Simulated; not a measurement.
# CaCN2, PBE: a self-consistent calculation at fixed positions

Program: an electronic-structure code (development build), plane waves with its own PAW datasets. The cell is disordered. It was generated, and needn't be a real material.

## Input

Lengths are in Å, energies in eV and positions fractional. Keys for the starting density, mixing and convergence are left out.

```yaml
crystal:
  lattice:
    - [3.929311, -0.446138, 0.130908]
    - [-0.027708, 3.579493, -0.737389]
    - [-0.174611, 0.582557, 4.030609]
  atoms:
    - { symbol: Ca, position: [0.506112, 0.040629, 0.310884] }
    - { symbol: C, position: [0.9637, 0.616389, 0.528542] }
    - { symbol: "N", position: [0.5924, 0.512641, 0.839716] }
    - { symbol: "N", position: [0.095484, 0.378963, 0.929368] }
kpoints:
  mp_grid: { grid: [5, 5, 5], shift: [0.5, 0.0, 0.5] }
magnetization:
  spin_polarized: false
scf:
  occupations: { method: fermi_dirac }
  lower_state_search: "off"
hamiltonian:
  pseudopotentials: { kind: paw }
  xc: pbe
basis:
  ecutwfc: 420
```

## Result

- Free energy: -2828.6765 eV per cell, -707.1691 eV per atom (its zero depends on the PAW datasets)
- Energy extrapolated to zero smearing: -2828.6349 eV per cell
- Valence electrons: 24
- k-points at the start of the run: 63
- Spin: not polarised

Electrons near each atom are the smooth valence density's integral over a sphere (radii in Å: Ca 1.40, C 1.06, N 1.02). The spheres may overlap, only waves up to 11 Å⁻¹ are summed, and the values aren't ionic charges.

| Atom | Electrons |
|---|---|
| Ca 1 | 8.38 |
| C 2 | 3.18 |
| N 3 | 4.41 |
| N 4 | 4.32 |

Long-wave Fourier components of the smooth valence density, as the integral over the cell of the density times exp(-iG·r), in electrons:

| h k l | d, Å | Re | Im |
|---|---|---|---|
| 0 0 1 | 4.067 | 0.35 | -0.79 |
| 1 0 0 | 3.924 | -4.06 | 0.87 |
| 0 1 0 | 3.619 | -2.11 | -2.11 |
| 1 0 -1 | 2.872 | 1.49 | -5.35 |
| 1 -1 0 | 2.846 | -4.25 | -1.34 |
| 0 1 -1 | 2.792 | -3.34 | 5.79 |
| 1 0 1 | 2.777 | 0.34 | 2.88 |
| 0 1 1 | 2.623 | -4.51 | -10.2 |
| 1 1 0 | 2.507 | -6.46 | 0.09 |
| 1 -1 1 | 2.360 | 2.48 | 8.86 |
| 1 -1 -1 | 2.304 | 3.85 | -2.38 |
| 1 1 -1 | 2.199 | -0.81 | -6.29 |
| 1 1 1 | 2.075 | 3.49 | 1.80 |
| 0 0 2 | 2.033 | -1.07 | 5.51 |

This state isn't known to be the ground state.
